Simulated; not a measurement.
# Sb2Ba2Li2, PBE: a self-consistent calculation at fixed positions

Program: an electronic-structure code (development build), plane waves with its own PAW datasets. The cell is a crystal's, with a point defect. It was generated, and needn't be a real material.

## Input

Lengths are in Å, energies in eV and positions fractional. Keys for the starting density, mixing and convergence are left out.

```yaml
crystal:
  lattice:
    - [5.013104, -0.080123, 0.003474]
    - [-2.575941, 4.337376, 0.038081]
    - [0.006394, 0.084611, 9.125347]
  atoms:
    - { symbol: Sb, position: [0.996825, 0.011133, 0.998528] }
    - { symbol: Ba, position: [0.010441, 0.998969, 0.5067] }
    - { symbol: Ba, position: [0.663586, 0.347041, 0.251817] }
    - { symbol: Sb, position: [0.328944, 0.643519, 0.768075] }
    - { symbol: Li, position: [0.317374, 0.637736, 0.251394] }
    - { symbol: Li, position: [0.655246, 0.324002, 0.747318] }
kpoints:
  mp_grid: { grid: [4, 4, 2], shift: [0.0, 0.5, 0.0] }
magnetization:
  spin_polarized: false
scf:
  occupations: { method: fermi_dirac, width: 0.0525 }
  lower_state_search: "off"
hamiltonian:
  pseudopotentials: { kind: paw }
  xc: pbe
basis:
  ecutwfc: 420
```

## Result

- Free energy: -25277.4951 eV per cell, -4212.9159 eV per atom (its zero depends on the PAW datasets)
- Energy extrapolated to zero smearing: -25277.4764 eV per cell
- Valence electrons: 56
- k-points at the start of the run: 16
- Spin: not polarised

Electrons near each atom are the smooth valence density's integral over a sphere (radii in Å: Sb 1.40, Ba 1.40, Li 1.40). The spheres may overlap, only waves up to 11 Å⁻¹ are summed, and the values aren't ionic charges.

| Atom | Electrons |
|---|---|
| Sb 1 | 12.92 |
| Ba 2 | 7.38 |
| Ba 3 | 7.44 |
| Sb 4 | 12.99 |
| Li 5 | 2.66 |
| Li 6 | 2.57 |

Long-wave Fourier components of the smooth valence density, as the integral over the cell of the density times exp(-iG·r), in electrons:

| h k l | d, Å | Re | Im |
|---|---|---|---|
| 0 0 1 | 9.124 | 6.81 | 5.79 |
| 0 0 2 | 4.562 | -4.32 | 2.28 |
| 1 -1 0 | 4.390 | 8.18 | 6.11 |
| 0 1 0 | 4.295 | 4.22 | 3.37 |
| 1 0 0 | 4.269 | 6.43 | -5.63 |
| 1 -1 -1 | 3.968 | 16.0 | 4.48 |
| 1 -1 1 | 3.944 | -5.40 | 0.38 |
| 0 1 1 | 3.914 | -3.91 | -2.97 |
| 1 0 1 | 3.883 | 15.1 | -3.07 |
| 0 1 -1 | 3.858 | 13.9 | 3.27 |
| 1 0 -1 | 3.851 | -4.60 | 2.07 |
| 1 -1 -2 | 3.176 | 21.6 | -3.21 |
| 0 1 2 | 3.157 | 20.8 | -5.74 |
| 1 -1 2 | 3.151 | 17.6 | -5.33 |

This state isn't known to be the ground state.
